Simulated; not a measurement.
# S8B4Ba2Se, PBE: a self-consistent calculation at fixed positions

Program: an electronic-structure code (development build), plane waves with its own PAW datasets. The cell is a crystal's, with a point defect. It was generated, and needn't be a real material.

## Input

Lengths are in Å, energies in eV and positions fractional. Keys for the starting density, mixing and convergence are left out.

```yaml
crystal:
  lattice:
    - [6.944794, 0.013814, -0.012622]
    - [3.456082, -8.197219, 0.008549]
    - [2.264855, 0.015144, -5.894324]
  atoms:
    - { symbol: S, position: [0.258842, 0.026921, 0.77837] }
    - { symbol: S, position: [0.283121, 0.978428, 0.26583] }
    - { symbol: B, position: [0.844979, 0.742052, 0.6361] }
    - { symbol: B, position: [0.596164, 0.266046, 0.132575] }
    - { symbol: B, position: [0.446786, 0.055124, 0.949782] }
    - { symbol: B, position: [0.486124, 0.954523, 0.465388] }
    - { symbol: S, position: [0.423701, 0.26081, 0.938532] }
    - { symbol: S, position: [0.707074, 0.737673, 0.441902] }
    - { symbol: Ba, position: [0.908693, 0.297349, 0.526701] }
    - { symbol: Ba, position: [0.242423, 0.691073, 0.034943] }
    - { symbol: S, position: [0.664397, 0.08792, 0.362821] }
    - { symbol: S, position: [0.782984, 0.920384, 0.826567] }
    - { symbol: S, position: [0.160483, 0.55731, 0.593762] }
    - { symbol: S, position: [0.721274, 0.40954, 0.086652] }
    - { symbol: Se, position: [0.078484, 0.865911, 0.551501] }
kpoints:
  mp_grid: { grid: [3, 3, 3], shift: [0.0, 0.0, 0.0] }
magnetization:
  spin_polarized: false
scf:
  occupations: { method: fermi_dirac }
  lower_state_search: "off"
hamiltonian:
  pseudopotentials: { kind: paw }
  xc: pbe
basis:
  ecutwfc: 420
```

## Result

- Free energy: -25215.3745 eV per cell, -1681.0250 eV per atom (its zero depends on the PAW datasets)
- Energy extrapolated to zero smearing: -25215.3614 eV per cell
- Valence electrons: 96
- k-points at the start of the run: 14
- Spin: not polarised

Electrons near each atom are the smooth valence density's integral over a sphere (radii in Å: S 1.32, B 1.15, Ba 1.40, Se 1.40). The spheres may overlap, only waves up to 11 Å⁻¹ are summed, and the values aren't ionic charges.

| Atom | Electrons |
|---|---|
| S 1 | 5.42 |
| S 2 | 5.53 |
| B 3 | 3.02 |
| B 4 | 2.95 |
| B 5 | 3.07 |
| B 6 | 2.94 |
| S 7 | 5.59 |
| S 8 | 5.60 |
| Ba 9 | 7.30 |
| Ba 10 | 7.30 |
| S 11 | 5.45 |
| S 12 | 5.71 |
| S 13 | 5.27 |
| S 14 | 5.51 |
| Se 15 | 15.55 |

Long-wave Fourier components of the smooth valence density, as its integral over the cell times exp(-iG·r), in electrons:

| h k l | d, Å | Re | Im |
|---|---|---|---|
| 0 1 0 | 8.204 | 18.7 | 9.39 |
| 1 0 0 | 6.030 | 7.11 | -5.34 |
| 1 1 0 | 6.021 | 9.89 | 7.16 |
| 0 0 1 | 5.890 | -14.1 | 5.31 |
| 1 0 1 | 5.174 | -15.9 | 6.67 |
| 1 1 1 | 5.157 | -7.73 | -0.20 |
| 0 1 -1 | 4.793 | -4.10 | -14.7 |
| 0 1 1 | 4.777 | -13.9 | -8.00 |
| 1 -1 0 | 4.184 | -9.59 | -17.7 |
| 1 2 0 | 4.174 | -8.36 | 5.61 |
| 0 2 0 | 4.102 | -2.26 | 12.5 |
| 1 -1 1 | 3.868 | -0.52 | 7.07 |
| 1 2 1 | 3.848 | -7.81 | -2.15 |
| 1 1 -1 | 3.646 | 2.52 | 2.71 |

This state isn't known to be the ground state.
